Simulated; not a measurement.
# Sb2Cd2Ba, a composed functional: a self-consistent calculation at fixed positions

Program: an electronic-structure code (development build), plane waves with its own PAW datasets. The cell is a known structure type with other elements put in, at an estimated volume. It was generated, and needn't be a real material.

## Input

Lengths are in Å, energies in eV and positions fractional. Keys for the starting density, mixing and convergence are left out.

```yaml
crystal:
  lattice:
    - [0.0, 4.981149, 0.0]
    - [4.981149, 0.0, 0.0]
    - [2.490575, 2.490575, -6.090674]
  atoms:
    - { symbol: Sb, position: [0.38734, 0.38734, 0.22532] }
    - { symbol: Sb, position: [0.61266, 0.61266, 0.77468] }
    - { symbol: Cd, position: [0.75, 0.25, 0.5] }
    - { symbol: Cd, position: [0.25, 0.75, 0.5] }
    - { symbol: Ba, position: [0.0, 0.0, 0.0] }
kpoints:
  mp_grid: { grid: [4, 4, 3], shift: [0.0, 0.0, 0.5] }
magnetization:
  spin_polarized: false
scf:
  occupations: { method: fermi_dirac }
  lower_state_search: "off"
hamiltonian:
  pseudopotentials: { kind: paw }
  xc:
    exchange: { pbe: { weight: 1.0, kappa: 1.025, mu: 0.1514 } }
    correlation: { pbe: { weight: 1.0, beta: 0.0597 } }
basis:
  ecutwfc: 420
```

## Result

- Free energy: -35152.6470 eV per cell, -7030.5294 eV per atom (its zero depends on the PAW datasets)
- Energy extrapolated to zero smearing: -35152.6144 eV per cell
- Valence electrons: 80
- k-points at the start of the run: 17
- Spin: not polarised

Electrons near each atom are the smooth valence density's integral over a sphere (radii in Å: Sb 1.40, Cd 1.40, Ba 1.40). The spheres may overlap, only waves up to 11 Å⁻¹ are summed, and the values aren't ionic charges.

| Atom | Electrons |
|---|---|
| Sb 1 | 13.16 |
| Sb 2 | 13.16 |
| Cd 3 | 18.70 |
| Cd 4 | 18.70 |
| Ba 5 | 7.34 |

Long-wave Fourier components of the smooth valence density, as its integral over the cell times exp(-iG·r), in electrons:

| h k l | d, Å | Re | Im |
|---|---|---|---|
| 0 0 1 | 6.091 | -24.6 | 0.00 |
| 0 1 1 | 4.611 | -11.8 | 0.00 |
| 1 0 1 | 4.611 | -11.8 | 0.00 |
| 0 1 0 | 4.611 | -11.8 | 0.00 |
| 1 0 0 | 4.611 | -11.8 | 0.00 |
| 1 -1 0 | 3.522 | -5.22 | 0.00 |
| 1 1 1 | 3.522 | -5.22 | 0.00 |
| 0 1 2 | 3.147 | 13.4 | 0.00 |
| 1 0 2 | 3.147 | 13.4 | 0.00 |
| 0 1 -1 | 3.147 | 13.4 | 0.00 |
| 1 0 -1 | 3.147 | 13.4 | 0.00 |
| 1 1 2 | 3.049 | 33.4 | 0.00 |
| 1 -1 1 | 3.049 | 33.4 | 0.00 |
| 1 -1 -1 | 3.049 | 33.4 | 0.00 |

This state isn't known to be the ground state.
